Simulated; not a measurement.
# YV2O8K3, PBE: a self-consistent calculation at fixed positions

Program: an electronic-structure code (development build), plane waves with its own PAW datasets. The cell is strained, with displaced atoms. It was generated, and needn't be a real material.

## Input

Lengths are in Å, energies in eV and positions fractional. Keys for the starting density, mixing and convergence are left out.

```yaml
crystal:
  lattice:
    - [5.96381179, -0.02508028, -0.01660494]
    - [-3.00362607, 5.16333205, 0.14143292]
    - [-0.02151291, 0.19916289, 8.01130519]
  atoms:
    - { symbol: "Y", position: [0.9975821, 0.00587965, 0.5029919] }
    - { symbol: V, position: [0.66348496, 0.33286487, 0.74578233] }
    - { symbol: V, position: [0.34116001, 0.66843926, 0.26134181] }
    - { symbol: O, position: [0.66902209, 0.33178159, 0.95949126] }
    - { symbol: O, position: [0.33314097, 0.66699409, 0.04775509] }
    - { symbol: O, position: [0.35233209, 0.17053658, 0.67147016] }
    - { symbol: O, position: [0.81513584, 0.17422495, 0.67025657] }
    - { symbol: O, position: [0.82322189, 0.65016973, 0.67120178] }
    - { symbol: O, position: [0.17393889, 0.35370202, 0.32886698] }
    - { symbol: O, position: [0.17575586, 0.82435877, 0.32940474] }
    - { symbol: O, position: [0.65086733, 0.82670946, 0.32174582] }
    - { symbol: K, position: [0.66946927, 0.3362575, 0.29358257] }
    - { symbol: K, position: [0.32679083, 0.66867577, 0.70362311] }
    - { symbol: K, position: [0.9969247, 0.99208466, 0.00199885] }
kpoints:
  mp_grid: { grid: [4, 4, 3], shift: [0.0, 0.5, 0.5] }
magnetization:
  spin_polarized: false
scf:
  occupations: { method: fermi_dirac }
  lower_state_search: "off"
hamiltonian:
  pseudopotentials: { kind: paw }
  xc: pbe
basis:
  ecutwfc: 420
```

## Result

- Free energy: -18842.4678 eV per cell, -1345.8906 eV per atom (its zero depends on the PAW datasets)
- Energy extrapolated to zero smearing: -18842.4678 eV per cell
- Valence electrons: 112
- k-points at the start of the run: 24
- Spin: not polarised

Electrons near each atom are the smooth valence density's integral over a sphere (radii in Å: Y 1.40, V 1.40, O 0.95, K 1.40). The spheres may overlap, only waves up to 11 Å⁻¹ are summed, and the values aren't ionic charges.

| Atom | Electrons |
|---|---|
| Y 1 | 8.95 |
| V 2 | 14.74 |
| V 3 | 14.92 |
| O 4 | 5.63 |
| O 5 | 5.63 |
| O 6 | 5.73 |
| O 7 | 5.72 |
| O 8 | 5.75 |
| O 9 | 5.77 |
| O 10 | 5.68 |
| O 11 | 5.76 |
| K 12 | 7.84 |
| K 13 | 7.83 |
| K 14 | 7.78 |

Long-wave Fourier components of the smooth valence density, as its integral over the cell times exp(-iG·r), in electrons:

| h k l | d, Å | Re | Im |
|---|---|---|---|
| 0 0 1 | 8.003 | -12.3 | -0.34 |
| 1 -1 0 | 5.178 | -5.32 | -0.01 |
| 0 1 0 | 5.146 | -4.45 | 0.36 |
| 1 0 0 | 5.142 | -5.29 | 0.60 |
| 0 1 1 | 4.432 | 13.3 | 0.57 |
| 1 -1 -1 | 4.408 | -24.0 | -0.24 |
| 1 0 1 | 4.367 | -23.0 | 0.87 |
| 1 -1 1 | 4.290 | 14.1 | -1.24 |
| 1 0 -1 | 4.285 | 12.5 | 0.42 |
| 0 1 -1 | 4.232 | -23.3 | -0.31 |
| 0 0 2 | 4.002 | -25.2 | -0.41 |
| 0 1 2 | 3.239 | 18.5 | -1.30 |
| 1 -1 -2 | 3.213 | 18.0 | 0.27 |
| 1 0 2 | 3.190 | 19.0 | -0.26 |

This state isn't known to be the ground state.
